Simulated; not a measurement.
# Lu2V2O8, a composed functional: a self-consistent calculation at fixed positions

Program: an electronic-structure code (development build), plane waves with its own PAW datasets. The cell matches entry 9013525 of the Crystallography Open Database, at 0.999 times its volume per atom.

## Input

Lengths are in Å, energies in eV and positions fractional. Keys for the starting density, mixing and convergence are left out.

```yaml
crystal:
  lattice:
    - [-3.51802491, 3.51802491, 3.13826113]
    - [3.51802491, -3.51802491, 3.13826113]
    - [3.51802491, 3.51802491, -3.13826113]
  atoms:
    - { symbol: Lu, position: [0.875, 0.125, 0.75] }
    - { symbol: Lu, position: [0.125, 0.875, 0.25] }
    - { symbol: V, position: [0.625, 0.375, 0.25] }
    - { symbol: V, position: [0.375, 0.625, 0.75] }
    - { symbol: O, position: [0.6427, 0.2066, 0.4361] }
    - { symbol: O, position: [0.2066, 0.2705, 0.5639] }
    - { symbol: O, position: [0.2705, 0.2066, 0.0639] }
    - { symbol: O, position: [0.2066, 0.6427, 0.9361] }
    - { symbol: O, position: [0.3573, 0.7934, 0.5639] }
    - { symbol: O, position: [0.7934, 0.3573, 0.0639] }
    - { symbol: O, position: [0.7295, 0.7934, 0.9361] }
    - { symbol: O, position: [0.7934, 0.7295, 0.4361] }
kpoints:
  mp_grid: { grid: [4, 4, 4], shift: [0.5, 0.5, 0.5] }
magnetization:
  spin_polarized: false
scf:
  occupations: { method: cold, width: 0.1214 }
  lower_state_search: "off"
hamiltonian:
  pseudopotentials: { kind: paw }
  xc: { exchange: { rpbe: 0.89, rpw86: 0.11 }, correlation: lda }
basis:
  ecutwfc: 420
```

## Result

- Free energy: -40191.2031 eV per cell, -3349.2669 eV per atom (its zero depends on the PAW datasets)
- Energy extrapolated to zero smearing: -40191.2031 eV per cell
- Valence electrons: 124
- k-points at the start of the run: 11
- Spin: not polarised

Electrons near each atom are the smooth valence density's integral over a sphere (radii in Å: Lu 1.40, V 1.40, O 0.95). The spheres may overlap, only waves up to 11 Å⁻¹ are summed, and the values aren't ionic charges.

| Atom | Electrons |
|---|---|
| Lu 1 | 22.86 |
| Lu 2 | 22.86 |
| V 3 | 15.25 |
| V 4 | 15.25 |
| O 5 | 5.82 |
| O 6 | 5.82 |
| O 7 | 5.82 |
| O 8 | 5.82 |
| O 9 | 5.82 |
| O 10 | 5.82 |
| O 11 | 5.82 |
| O 12 | 5.82 |

Long-wave Fourier components of the smooth valence density, as its integral over the cell times exp(-iG·r), in electrons:

| h k l | d, Å | Re | Im |
|---|---|---|---|
| 0 1 -1 | 4.684 | -12.4 | 0.00 |
| 1 0 0 | 4.684 | 12.4 | 0.00 |
| 1 0 -1 | 4.684 | 12.4 | 0.00 |
| 0 1 0 | 4.684 | 12.4 | 0.00 |
| 1 -1 1 | 3.518 | -61.2 | 0.00 |
| 1 -1 -1 | 3.518 | 61.2 | 0.00 |
| 1 0 -2 | 2.813 | -2.54 | 0.00 |
| 0 1 1 | 2.813 | 2.54 | 0.00 |
| 0 1 -2 | 2.813 | -2.54 | 0.00 |
| 1 0 1 | 2.813 | -2.54 | 0.00 |
| 1 -2 0 | 2.813 | -2.54 | 0.00 |
| 1 -2 1 | 2.813 | -2.54 | 0.00 |
| 2 -1 0 | 2.813 | -2.54 | 0.00 |
| 2 -1 -1 | 2.813 | 2.54 | 0.00 |

This state isn't known to be the ground state.
